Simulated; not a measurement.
# Co4Sb4S4, r2SCAN: a self-consistent calculation at fixed positions

Program: an electronic-structure code (development build), plane waves with its own PAW datasets. The cell is strained, with displaced atoms. It was generated, and needn't be a real material.

## Input

Lengths are in Å, energies in eV and positions fractional. Keys for the starting density, mixing and convergence are left out.

```yaml
crystal:
  lattice:
    - [4.903894, -0.001435, -0.004128]
    - [-0.001723, 5.887165, -0.003174]
    - [-0.006112, -0.003914, 7.290091]
  atoms:
    - { symbol: Co, position: [0.307813, 0.00533, 0.00308] }
    - { symbol: Co, position: [0.267833, 0.019449, 0.494256] }
    - { symbol: Co, position: [0.751832, 0.51301, 0.284069] }
    - { symbol: Co, position: [0.691906, 0.511225, 0.742936] }
    - { symbol: Sb, position: [0.022637, 0.402491, 0.023336] }
    - { symbol: Sb, position: [0.06457, 0.388189, 0.526202] }
    - { symbol: Sb, position: [0.988436, 0.859633, 0.231373] }
    - { symbol: Sb, position: [0.95478, 0.886877, 0.746722] }
    - { symbol: S, position: [0.502837, 0.648107, 0.000141] }
    - { symbol: S, position: [0.456576, 0.614382, 0.489754] }
    - { symbol: S, position: [0.552494, 0.109057, 0.244697] }
    - { symbol: S, position: [0.550291, 0.109957, 0.773541] }
kpoints:
  mp_grid: { grid: [4, 3, 3], shift: [0.0, 0.0, 0.0] }
magnetization:
  spin_polarized: false
scf:
  occupations: { method: gaussian, width: 0.0657 }
  lower_state_search: "off"
hamiltonian:
  pseudopotentials: { kind: paw }
  xc: r2scan
basis:
  ecutwfc: 500
```

## Result

- Free energy: -50147.9409 eV per cell, -4178.9951 eV per atom (its zero depends on the PAW datasets)
- Energy extrapolated to zero smearing: -50147.9399 eV per cell
- Valence electrons: 152
- k-points at the start of the run: 19
- Spin: not polarised

Electrons near each atom are the smooth valence density's integral over a sphere (radii in Å: Co 1.39, Sb 1.40, S 1.32). The spheres may overlap, only waves up to 11 Å⁻¹ are summed, and the values aren't ionic charges.

| Atom | Electrons |
|---|---|
| Co 1 | 17.24 |
| Co 2 | 16.90 |
| Co 3 | 17.20 |
| Co 4 | 17.00 |
| Sb 5 | 13.12 |
| Sb 6 | 13.35 |
| Sb 7 | 13.29 |
| Sb 8 | 13.24 |
| S 9 | 5.42 |
| S 10 | 5.60 |
| S 11 | 5.42 |
| S 12 | 5.55 |

Long-wave Fourier components of the smooth valence density, as the integral over the cell of the density times exp(-iG·r), in electrons:

| h k l | d, Å | Re | Im |
|---|---|---|---|
| 0 0 1 | 7.290 | -1.87 | -0.63 |
| 0 1 0 | 5.887 | -1.45 | 3.42 |
| 1 0 0 | 4.904 | 17.0 | -0.42 |
| 0 1 -1 | 4.583 | 3.36 | 2.42 |
| 0 1 1 | 4.578 | 6.92 | 3.22 |
| 1 0 -1 | 4.072 | -0.43 | 6.35 |
| 1 0 1 | 4.066 | -4.26 | -3.95 |
| 1 -1 0 | 3.769 | 4.49 | -46.0 |
| 1 1 0 | 3.767 | -12.0 | -42.7 |
| 0 0 2 | 3.645 | 0.68 | -2.79 |
| 1 1 -1 | 3.349 | -0.66 | -2.01 |
| 1 -1 -1 | 3.349 | -2.50 | -6.17 |
| 1 -1 1 | 3.347 | -12.2 | 8.22 |
| 1 1 1 | 3.344 | -3.47 | 7.19 |

This state isn't known to be the ground state. Spin polarisation was switched off, and a magnetic state may lie much lower.
